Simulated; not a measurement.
# Cs2HgCl4, LDA with spin-orbit coupling: a self-consistent calculation at fixed positions

Program: an electronic-structure code (development build), plane waves with its own PAW datasets. The cell is a known structure type with other elements put in, then strained and with its atoms displaced. It was generated, and needn't be a real material.

## Input

Lengths are in Å, energies in eV and positions fractional. Keys for the starting density, mixing and convergence are left out.

```yaml
crystal:
  lattice:
    - [0.003551, 5.298165, -0.061126]
    - [5.043117, 0.003551, 0.056104]
    - [2.433312, 2.748938, -8.07178]
  atoms:
    - { symbol: Cs, position: [0.334339, 0.344108, 0.293149] }
    - { symbol: Cs, position: [0.654942, 0.648052, 0.709952] }
    - { symbol: Hg, position: [0.985106, 0.999978, 0.003588] }
    - { symbol: Cl, position: [0.165815, 0.160257, 0.723766] }
    - { symbol: Cl, position: [0.846855, 0.847012, 0.290483] }
    - { symbol: Cl, position: [0.506927, 0.988805, 0.999942] }
    - { symbol: Cl, position: [0.00084, 0.498344, 0.989906] }
kpoints:
  mp_grid: { grid: [4, 4, 3], shift: [0.5, 0.5, 0.5] }
magnetization:
  noncollinear: true
  spin_orbit: true
scf:
  occupations: { method: fermi_dirac, width: 0.0271 }
hamiltonian:
  pseudopotentials: { kind: paw_fr }
  xc: lda
basis:
  ecutwfc: 420
```

## Result

- Free energy: -28765.0853 eV per cell, -4109.2979 eV per atom (its zero depends on the PAW datasets)
- Energy extrapolated to zero smearing: -28765.0853 eV per cell
- Valence electrons: 66
- k-points at the start of the run: 24
- Spin: spinor wavefunctions, with every site's spin moment under 0.01 μB

Electrons near each atom are the smooth valence density's integral over a sphere (radii in Å: Cs 1.40, Hg 1.40, Cl 1.28). The spheres may overlap, only waves up to 11 Å⁻¹ are summed, and the values aren't ionic charges.

| Atom | Electrons |
|---|---|
| Cs 1 | 6.67 |
| Cs 2 | 6.67 |
| Hg 3 | 18.87 |
| Cl 4 | 6.30 |
| Cl 5 | 6.27 |
| Cl 6 | 6.24 |
| Cl 7 | 6.27 |

Long-wave Fourier components of the smooth valence density, as its integral over the cell times exp(-iG·r), in electrons:

| h k l | d, Å | Re | Im |
|---|---|---|---|
| 0 0 1 | 8.066 | 24.9 | 0.16 |
| 1 0 1 | 5.068 | 16.5 | 0.87 |
| 1 0 0 | 4.998 | 16.2 | 1.31 |
| 0 1 0 | 4.843 | 15.8 | 0.05 |
| 0 1 1 | 4.782 | 16.6 | -1.00 |
| 0 0 2 | 4.033 | 7.63 | 0.87 |
| 1 0 2 | 3.819 | 14.7 | 2.58 |
| 1 0 -1 | 3.730 | 14.0 | 1.88 |
| 0 1 -1 | 3.720 | 14.0 | 0.98 |
| 1 1 1 | 3.655 | 22.2 | 0.06 |
| 1 -1 0 | 3.649 | 22.5 | 1.82 |
| 0 1 2 | 3.638 | 14.3 | -0.05 |
| 1 -1 1 | 3.366 | 2.22 | 1.33 |
| 1 1 2 | 3.330 | 4.33 | -0.01 |

This state isn't known to be the ground state.
